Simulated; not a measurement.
# FeCo2S4, r2SCAN: a self-consistent calculation at fixed positions

Program: an electronic-structure code (development build), plane waves with its own PAW datasets. The cell is a known structure type with other elements put in, at an estimated volume. It was generated, and needn't be a real material. It carries a charge of +1 e.

## Input

Lengths are in Å, energies in eV and positions fractional. Keys for the starting density, mixing and convergence are left out.

```yaml
crystal:
  lattice:
    - [0.0, 3.36247896, 0.0]
    - [5.82392653, 0.0, 0.0]
    - [-2.90175914, 1.68123948, -5.84446155]
  atoms:
    - { symbol: Fe, position: [0.0, 0.0, 0.0], spin: 4.0 }
    - { symbol: Co, position: [0.25, 0.75, 0.5], spin: 3.0 }
    - { symbol: Co, position: [0.75, 0.25, 0.5], spin: 3.0 }
    - { symbol: S, position: [0.375, 0.95833, 0.25] }
    - { symbol: S, position: [0.625, 0.04167, 0.75] }
    - { symbol: S, position: [0.875, 0.45833, 0.25] }
    - { symbol: S, position: [0.125, 0.54167, 0.75] }
kpoints:
  mp_grid: { grid: [6, 4, 3], shift: [0.0, 0.5, 0.5] }
magnetization:
  spin_polarized: true
scf:
  occupations: { method: fermi_dirac, width: 0.0502 }
hamiltonian:
  pseudopotentials: { kind: paw }
  xc: r2scan
total_charge: 1
basis:
  ecutwfc: 500
```

## Result

- Free energy: -18383.7684 eV per cell, -2626.2526 eV per atom (its zero depends on the PAW datasets)
- Energy extrapolated to zero smearing: -18383.7509 eV per cell
- Valence electrons: 73
- k-points at the start of the run: 36 (the crystal's symmetry wasn't imposed)
- Spin: collinear
- Total spin moment of the cell: about -0.6 μB

Electrons near each atom are the smooth valence density's integral over a sphere (radii in Å: Fe 1.40, Co 1.39, S 1.32). The spheres may overlap, only waves up to 11 Å⁻¹ are summed, and the values aren't ionic charges. The spin moments are the program's own, from other spheres that don't overlap.

| Atom | Electrons | Spin moment, μB |
|---|---|---|
| Fe 1 | 15.30 | -3.54 |
| Co 2 | 16.38 | 1.94 |
| Co 3 | 16.38 | 1.94 |
| S 4 | 5.35 | -0.12 |
| S 5 | 5.35 | -0.12 |
| S 6 | 5.20 | -0.20 |
| S 7 | 5.20 | -0.20 |

Long-wave Fourier components of the smooth valence density, as the integral over the cell of the density times exp(-iG·r), in electrons:

| h k l | d, Å | Re | Im |
|---|---|---|---|
| 0 0 1 | 5.845 | -16.5 | 0.00 |
| 0 1 0 | 5.216 | 13.9 | 0.00 |
| 0 1 -1 | 5.209 | 13.9 | 0.00 |
| 0 1 1 | 3.241 | 11.7 | 0.00 |
| 0 1 -2 | 3.236 | 11.6 | 0.00 |
| 1 0 0 | 3.231 | 11.6 | 0.00 |
| 1 0 1 | 3.231 | 11.6 | 0.00 |
| 0 0 2 | 2.922 | 25.9 | 0.00 |
| 1 1 0 | 2.912 | 30.8 | 0.00 |
| 1 -1 1 | 2.912 | 30.8 | 0.00 |
| 0 2 -1 | 2.912 | 30.8 | 0.00 |
| 0 2 0 | 2.608 | -6.03 | 0.00 |
| 1 1 1 | 2.607 | -19.4 | 0.00 |
| 1 -1 0 | 2.607 | -19.4 | 0.00 |

This state isn't known to be the ground state.
